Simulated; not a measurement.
# F6CoSn, PBE: a self-consistent calculation at fixed positions

Program: an electronic-structure code (development build), plane waves with its own PAW datasets. The cell is strained, with displaced atoms. It was generated, and needn't be a real material.

## Input

Lengths are in Å, energies in eV and positions fractional. Keys for the starting density, mixing and convergence are left out.

```yaml
crystal:
  lattice:
    - [5.40972, -0.022102, -0.027933]
    - [-2.724001, 4.676507, 0.037173]
    - [-0.012135, -3.086417, 4.737601]
  atoms:
    - { symbol: F, position: [0.424601, 0.254613, 0.243705] }
    - { symbol: F, position: [0.062737, 0.434979, 0.270101] }
    - { symbol: F, position: [0.801388, 0.804553, 0.226467] }
    - { symbol: F, position: [0.615441, 0.785375, 0.76641] }
    - { symbol: F, position: [0.995489, 0.596988, 0.758091] }
    - { symbol: F, position: [0.190861, 0.158156, 0.772174] }
    - { symbol: Co, position: [0.492585, 0.977822, 0.487857] }
    - { symbol: Sn, position: [0.034061, 0.026532, 0.013922] }
kpoints:
  mp_grid: { grid: [4, 5, 4], shift: [0.0, 0.0, 0.5] }
magnetization:
  spin_polarized: false
scf:
  occupations: { method: fermi_dirac }
  lower_state_search: "off"
hamiltonian:
  pseudopotentials: { kind: paw }
  xc: pbe
basis:
  ecutwfc: 420
```

## Result

- Free energy: -15996.3038 eV per cell, -1999.5380 eV per atom (its zero depends on the PAW datasets)
- Energy extrapolated to zero smearing: -15996.0937 eV per cell
- Valence electrons: 73
- k-points at the start of the run: 40
- Spin: not polarised

Electrons near each atom are the smooth valence density's integral over a sphere (radii in Å: F 0.96, Co 1.39, Sn 1.40). The spheres may overlap, only waves up to 11 Å⁻¹ are summed, and the values aren't ionic charges.

| Atom | Electrons |
|---|---|
| F 1 | 6.73 |
| F 2 | 6.71 |
| F 3 | 6.64 |
| F 4 | 6.66 |
| F 5 | 6.68 |
| F 6 | 6.75 |
| Co 7 | 15.38 |
| Sn 8 | 13.25 |

Long-wave Fourier components of the smooth valence density, as the integral over the cell of the density times exp(-iG·r), in electrons:

| h k l | d, Å | Re | Im |
|---|---|---|---|
| 0 0 1 | 4.753 | -1.65 | -1.95 |
| 1 -1 0 | 4.479 | 5.26 | 0.45 |
| 1 0 0 | 4.427 | 1.89 | -3.65 |
| 0 1 -1 | 4.421 | 4.83 | -4.13 |
| 0 1 0 | 3.921 | 18.9 | 1.92 |
| 1 0 -1 | 3.910 | 20.5 | -2.63 |
| 1 -1 1 | 3.897 | 24.1 | -2.90 |
| 1 -1 -1 | 2.859 | 22.9 | -1.52 |
| 1 0 1 | 2.827 | 20.6 | 1.26 |
| 0 1 -2 | 2.819 | 21.8 | -0.20 |
| 1 -2 1 | 2.706 | 6.36 | 1.09 |
| 2 -1 0 | 2.705 | 6.28 | 0.11 |
| 1 1 -1 | 2.687 | 5.62 | -0.83 |
| 0 1 1 | 2.444 | -9.01 | -0.70 |

This state isn't known to be the ground state. Spin polarisation was switched off, and a magnetic state may lie much lower.
